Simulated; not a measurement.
# Ge2Cd2Sr, r2SCAN: a self-consistent calculation at fixed positions

Program: an electronic-structure code (development build), plane waves with its own PAW datasets. The cell is a known structure type with other elements put in, at an estimated volume. It was generated, and needn't be a real material.

## Input

Lengths are in Å, energies in eV and positions fractional. Keys for the starting density, mixing and convergence are left out.

```yaml
crystal:
  lattice:
    - [0.0, 4.651314, 0.0]
    - [4.651314, 0.0, 0.0]
    - [2.325657, 2.325657, -5.687369]
  atoms:
    - { symbol: Ge, position: [0.38734, 0.38734, 0.22532] }
    - { symbol: Ge, position: [0.61266, 0.61266, 0.77468] }
    - { symbol: Cd, position: [0.75, 0.25, 0.5] }
    - { symbol: Cd, position: [0.25, 0.75, 0.5] }
    - { symbol: Sr, position: [0.0, 0.0, 0.0] }
kpoints:
  mp_grid: { grid: [4, 4, 3], shift: [0.0, 0.0, 0.5] }
magnetization:
  spin_polarized: false
scf:
  occupations: { method: fermi_dirac }
  lower_state_search: "off"
hamiltonian:
  pseudopotentials: { kind: paw }
  xc: r2scan
basis:
  ecutwfc: 500
```

## Result

- Free energy: -28699.0042 eV per cell, -5739.8008 eV per atom (its zero depends on the PAW datasets)
- Energy extrapolated to zero smearing: -28698.9736 eV per cell
- Valence electrons: 78
- k-points at the start of the run: 17
- Spin: not polarised

Electrons near each atom are the smooth valence density's integral over a sphere (radii in Å: Ge 1.40, Cd 1.40, Sr 1.40). The spheres may overlap, only waves up to 11 Å⁻¹ are summed, and the values aren't ionic charges.

| Atom | Electrons |
|---|---|
| Ge 1 | 12.94 |
| Ge 2 | 12.94 |
| Cd 3 | 18.78 |
| Cd 4 | 18.78 |
| Sr 5 | 7.93 |

Long-wave Fourier components of the smooth valence density, as its integral over the cell times exp(-iG·r), in electrons:

| h k l | d, Å | Re | Im |
|---|---|---|---|
| 0 0 1 | 5.687 | -23.9 | 0.00 |
| 0 1 0 | 4.305 | -11.1 | 0.00 |
| 0 1 1 | 4.305 | -11.1 | 0.00 |
| 1 0 0 | 4.305 | -11.1 | 0.00 |
| 1 0 1 | 4.305 | -11.1 | 0.00 |
| 1 1 1 | 3.289 | -3.18 | 0.00 |
| 1 -1 0 | 3.289 | -3.18 | 0.00 |
| 0 1 2 | 2.939 | 14.6 | 0.00 |
| 0 1 -1 | 2.939 | 14.6 | 0.00 |
| 1 0 2 | 2.939 | 14.6 | 0.00 |
| 1 0 -1 | 2.939 | 14.6 | 0.00 |
| 1 1 0 | 2.847 | 33.1 | 0.00 |
| 1 1 2 | 2.847 | 33.1 | 0.00 |
| 1 -1 1 | 2.847 | 33.2 | 0.00 |

This state isn't known to be the ground state.
